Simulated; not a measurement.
# S8Sc4Mn2, a composed functional: a self-consistent calculation at fixed positions

Program: an electronic-structure code (development build), plane waves with its own PAW datasets. The cell matches entry 1532031 of the Crystallography Open Database, at 0.985 times its volume per atom.

## Input

Lengths are in Å, energies in eV and positions fractional. Keys for the starting density, mixing and convergence are left out.

```yaml
crystal:
  lattice:
    - [0.0, 5.27563449, 5.27563449]
    - [5.27563449, 0.0, 5.27563449]
    - [5.27563449, 5.27563449, 0.0]
  atoms:
    - { symbol: S, position: [0.25737, 0.25737, 0.25737] }
    - { symbol: S, position: [0.27211, 0.74263, 0.74263] }
    - { symbol: S, position: [0.25737, 0.25737, 0.72789] }
    - { symbol: S, position: [0.74263, 0.27211, 0.74263] }
    - { symbol: S, position: [0.72789, 0.25737, 0.25737] }
    - { symbol: S, position: [0.74263, 0.74263, 0.74263] }
    - { symbol: S, position: [0.25737, 0.72789, 0.25737] }
    - { symbol: S, position: [0.74263, 0.74263, 0.27211] }
    - { symbol: Sc, position: [0.5, 0.5, 0.5] }
    - { symbol: Sc, position: [0.0, 0.5, 0.5] }
    - { symbol: Sc, position: [0.5, 0.5, 0.0] }
    - { symbol: Sc, position: [0.5, 0.0, 0.5] }
    - { symbol: Mn, position: [0.125, 0.125, 0.125] }
    - { symbol: Mn, position: [0.875, 0.875, 0.875] }
kpoints:
  mp_grid: { grid: [3, 3, 3], shift: [0.0, 0.0, 0.0] }
magnetization:
  spin_polarized: false
scf:
  occupations: { method: fermi_dirac }
  lower_state_search: "off"
hamiltonian:
  pseudopotentials: { kind: paw }
  xc: { exchange: rpw86, correlation: lda }
basis:
  ecutwfc: 420
```

## Result

- Free energy: -24095.1245 eV per cell, -1721.0803 eV per atom (its zero depends on the PAW datasets)
- Energy extrapolated to zero smearing: -24094.8812 eV per cell
- Valence electrons: 122
- k-points at the start of the run: 4
- Spin: not polarised

Electrons near each atom are the smooth valence density's integral over a sphere (radii in Å: S 1.32, Sc 1.40, Mn 1.40). The spheres may overlap, only waves up to 11 Å⁻¹ are summed, and the values aren't ionic charges.

| Atom | Electrons |
|---|---|
| S 1 | 5.50 |
| S 2 | 5.50 |
| S 3 | 5.50 |
| S 4 | 5.50 |
| S 5 | 5.50 |
| S 6 | 5.50 |
| S 7 | 5.50 |
| S 8 | 5.50 |
| Sc 9 | 9.62 |
| Sc 10 | 9.62 |
| Sc 11 | 9.62 |
| Sc 12 | 9.62 |
| Mn 13 | 14.20 |
| Mn 14 | 14.20 |

Long-wave Fourier components of the smooth valence density, as its integral over the cell times exp(-iG·r), in electrons:

| h k l | d, Å | Re | Im |
|---|---|---|---|
| 0 0 1 | 6.092 | -2.21 | 0.00 |
| 0 1 0 | 6.092 | -2.21 | 0.00 |
| 1 0 0 | 6.092 | -2.21 | 0.00 |
| 1 1 1 | 6.092 | 2.21 | 0.00 |
| 0 1 -1 | 3.730 | 23.3 | 0.00 |
| 1 0 -1 | 3.730 | 23.3 | 0.00 |
| 1 1 2 | 3.730 | -23.3 | 0.00 |
| 1 2 1 | 3.730 | -23.3 | 0.00 |
| 1 -1 0 | 3.730 | 23.3 | 0.00 |
| 2 1 1 | 3.730 | -23.3 | 0.00 |
| 1 1 -1 | 3.181 | 27.9 | 0.00 |
| 1 2 0 | 3.181 | -27.9 | 0.00 |
| 2 1 0 | 3.181 | -27.9 | 0.00 |
| 2 2 1 | 3.181 | -27.9 | 0.00 |

This state isn't known to be the ground state.
